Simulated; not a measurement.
# H2Se4Y3, a composed functional: a self-consistent calculation at fixed positions

Program: an electronic-structure code (development build), plane waves with its own PAW datasets. The cell is a stack of two films. It was generated, and needn't be a real material.

## Input

Lengths are in Å, energies in eV and positions fractional. Keys for the starting density, mixing and convergence are left out.

```yaml
crystal:
  lattice:
    - [4.068498, 0.052913, -0.030504]
    - [1.988425, -3.657283, -0.026618]
    - [-0.101409, 0.043629, 13.151031]
  atoms:
    - { symbol: H, position: [0.73705, 0.334215, 0.198196] }
    - { symbol: H, position: [0.098391, 0.639703, 0.077099] }
    - { symbol: Se, position: [0.438521, 0.989961, 0.136943] }
    - { symbol: Se, position: [0.286208, 0.922031, 0.34611] }
    - { symbol: Se, position: [0.547787, 0.275024, 0.598291] }
    - { symbol: Se, position: [0.910109, 0.553432, 0.824258] }
    - { symbol: "Y", position: [0.973769, 0.583747, 0.459211] }
    - { symbol: "Y", position: [0.246583, 0.963696, 0.687423] }
    - { symbol: "Y", position: [0.571439, 0.262675, 0.929079] }
kpoints:
  mp_grid: { grid: [5, 5, 2], shift: [0.0, 0.0, 0.5] }
magnetization:
  spin_polarized: false
scf:
  occupations: { method: cold, width: 0.0112 }
  lower_state_search: "off"
hamiltonian:
  pseudopotentials: { kind: paw }
  xc: { exchange: { rpbe: 0.38, b88: 0.62 }, correlation: pbe }
basis:
  ecutwfc: 420
```

## Result

- Free energy: -33530.0691 eV per cell, -3725.5632 eV per atom (its zero depends on the PAW datasets)
- Energy extrapolated to zero smearing: -33530.0689 eV per cell
- Valence electrons: 99
- k-points at the start of the run: 25
- Spin: not polarised

Electrons near each atom are the smooth valence density's integral over a sphere (radii in Å: H 0.66, Se 1.40, Y 1.40). The spheres may overlap, only waves up to 11 Å⁻¹ are summed, and the values aren't ionic charges.

| Atom | Electrons |
|---|---|
| H 1 | 0.45 |
| H 2 | 0.49 |
| Se 3 | 14.64 |
| Se 4 | 15.05 |
| Se 5 | 15.37 |
| Se 6 | 15.26 |
| Y 7 | 8.87 |
| Y 8 | 9.09 |
| Y 9 | 8.87 |

Long-wave Fourier components of the smooth valence density, as its integral over the cell times exp(-iG·r), in electrons:

| h k l | d, Å | Re | Im |
|---|---|---|---|
| 0 0 1 | 13.150 | -7.90 | 8.34 |
| 0 0 2 | 6.575 | -4.36 | 0.93 |
| 0 0 3 | 4.383 | -4.94 | -0.99 |
| 0 1 0 | 3.683 | 8.91 | -3.33 |
| 1 0 0 | 3.599 | -14.0 | -8.68 |
| 0 1 -1 | 3.553 | -10.5 | 21.7 |
| 0 1 1 | 3.540 | 10.4 | -21.7 |
| 1 1 0 | 3.523 | -14.5 | -6.75 |
| 1 0 -1 | 3.481 | 13.3 | -1.53 |
| 1 0 1 | 3.463 | -17.4 | 16.2 |
| 1 1 -1 | 3.417 | 2.78 | -2.95 |
| 1 1 1 | 3.389 | -23.5 | 0.45 |
| 0 0 4 | 3.287 | -30.5 | -6.12 |
| 0 1 -2 | 3.222 | 6.27 | 5.73 |

This state isn't known to be the ground state.
